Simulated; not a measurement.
# As2Zn2Ca, PBE: a self-consistent calculation at fixed positions

Program: an electronic-structure code (development build), plane waves with its own PAW datasets. The cell is a crystal's, with a point defect. It was generated, and needn't be a real material.

## Input

Lengths are in Å, energies in eV and positions fractional. Keys for the starting density, mixing and convergence are left out.

```yaml
crystal:
  lattice:
    - [4.125632, -0.027592, 0.00485]
    - [-2.086711, 3.636754, 0.039102]
    - [0.008169, 0.080764, 7.069419]
  atoms:
    - { symbol: As, position: [0.349106, 0.671742, 0.258709] }
    - { symbol: Zn, position: [0.684543, 0.342097, 0.73249] }
    - { symbol: Ca, position: [0.01652, 0.009789, 2.9e-05] }
    - { symbol: As, position: [0.330116, 0.669412, 0.639684] }
    - { symbol: Zn, position: [0.674865, 0.354016, 0.375854] }
kpoints:
  mp_grid: { grid: [5, 5, 3], shift: [0.0, 0.5, 0.5] }
magnetization:
  spin_polarized: false
scf:
  occupations: { method: fermi_dirac }
  lower_state_search: "off"
hamiltonian:
  pseudopotentials: { kind: paw }
  xc: pbe
basis:
  ecutwfc: 420
```

## Result

- Free energy: -18168.6196 eV per cell, -3633.7239 eV per atom (its zero depends on the PAW datasets)
- Energy extrapolated to zero smearing: -18168.6017 eV per cell
- Valence electrons: 64
- k-points at the start of the run: 38
- Spin: not polarised

Electrons near each atom are the smooth valence density's integral over a sphere (radii in Å: As 1.40, Zn 1.40, Ca 1.40). The spheres may overlap, only waves up to 11 Å⁻¹ are summed, and the values aren't ionic charges.

| Atom | Electrons |
|---|---|
| As 1 | 14.20 |
| Zn 2 | 11.52 |
| Ca 3 | 8.45 |
| As 4 | 14.08 |
| Zn 5 | 11.30 |

Long-wave Fourier components of the smooth valence density, as its integral over the cell times exp(-iG·r), in electrons:

| h k l | d, Å | Re | Im |
|---|---|---|---|
| 0 0 1 | 7.068 | -9.91 | 0.05 |
| 0 1 0 | 3.622 | -15.0 | 4.23 |
| 1 -1 0 | 3.606 | -13.6 | 3.22 |
| 1 0 0 | 3.564 | -13.4 | -2.84 |
| 0 0 2 | 3.534 | -15.6 | -2.54 |
| 0 1 1 | 3.254 | 18.4 | -1.01 |
| 1 -1 -1 | 3.224 | 8.50 | 1.77 |
| 1 0 1 | 3.200 | 8.58 | 0.87 |
| 1 -1 1 | 3.200 | 17.2 | -1.84 |
| 0 1 -1 | 3.194 | 8.99 | -1.01 |
| 1 0 -1 | 3.166 | 16.4 | -2.20 |
| 0 1 2 | 2.559 | 25.4 | -3.36 |
| 1 -1 -2 | 2.535 | 1.57 | -5.26 |
| 1 0 2 | 2.527 | 1.50 | 2.23 |

This state isn't known to be the ground state.
